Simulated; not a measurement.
# Cl6Si2, PBE: a self-consistent calculation at fixed positions

Program: an electronic-structure code (development build), plane waves with its own PAW datasets. The cell is a known structure type with other elements put in, then strained and with its atoms displaced. It was generated, and needn't be a real material.

## Input

Lengths are in Å, energies in eV and positions fractional. Keys for the starting density, mixing and convergence are left out.

```yaml
crystal:
  lattice:
    - [3.11464, 5.405872, -0.07812]
    - [3.264289, -5.492647, 0.04122]
    - [2.329009, 0.043135, -6.630543]
  atoms:
    - { symbol: Cl, position: [0.685561, 0.711131, 0.744075] }
    - { symbol: Cl, position: [0.277031, 0.262807, 0.244548] }
    - { symbol: Cl, position: [0.420841, 0.123253, 0.788088] }
    - { symbol: Cl, position: [0.838089, 0.514452, 0.217131] }
    - { symbol: Cl, position: [0.5808, 0.945656, 0.202578] }
    - { symbol: Cl, position: [0.15213, 0.473916, 0.77851] }
    - { symbol: Si, position: [0.502314, 0.478806, 0.634172] }
    - { symbol: Si, position: [0.543603, 0.533118, 0.289956] }
kpoints:
  mp_grid: { grid: [4, 4, 3], shift: [0.0, 0.5, 0.0] }
magnetization:
  spin_polarized: false
scf:
  occupations: { method: fermi_dirac }
  lower_state_search: "off"
hamiltonian:
  pseudopotentials: { kind: paw }
  xc: pbe
basis:
  ecutwfc: 420
```

## Result

- Free energy: -7754.0447 eV per cell, -969.2556 eV per atom (its zero depends on the PAW datasets)
- Energy extrapolated to zero smearing: -7754.0447 eV per cell
- Valence electrons: 50
- k-points at the start of the run: 24
- Spin: not polarised

Electrons near each atom are the smooth valence density's integral over a sphere (radii in Å: Cl 1.28, Si 1.40). The spheres may overlap, only waves up to 11 Å⁻¹ are summed, and the values aren't ionic charges.

| Atom | Electrons |
|---|---|
| Cl 1 | 6.52 |
| Cl 2 | 6.42 |
| Cl 3 | 6.24 |
| Cl 4 | 6.40 |
| Cl 5 | 6.10 |
| Cl 6 | 6.24 |
| Si 7 | 4.55 |
| Si 8 | 4.59 |

Long-wave Fourier components of the smooth valence density, as its integral over the cell times exp(-iG·r), in electrons:

| h k l | d, Å | Re | Im |
|---|---|---|---|
| 0 0 1 | 6.616 | 2.80 | -0.36 |
| 1 -1 0 | 5.447 | 5.69 | -1.12 |
| 0 1 0 | 5.333 | -8.50 | -2.47 |
| 1 0 0 | 5.186 | -11.6 | 0.45 |
| 0 1 1 | 4.900 | -0.50 | -2.40 |
| 1 0 1 | 4.855 | 5.11 | -0.69 |
| 1 -1 1 | 4.252 | -5.67 | 1.31 |
| 1 -1 -1 | 4.160 | -2.15 | -1.17 |
| 0 1 -1 | 3.667 | 4.39 | 0.67 |
| 1 0 -1 | 3.589 | -2.91 | 0.24 |
| 0 0 2 | 3.308 | -23.1 | -1.71 |
| 1 0 2 | 3.273 | 9.44 | 1.01 |
| 0 1 2 | 3.265 | 6.34 | 1.51 |
| 1 1 1 | 3.164 | -7.16 | 0.67 |

This state isn't known to be the ground state.
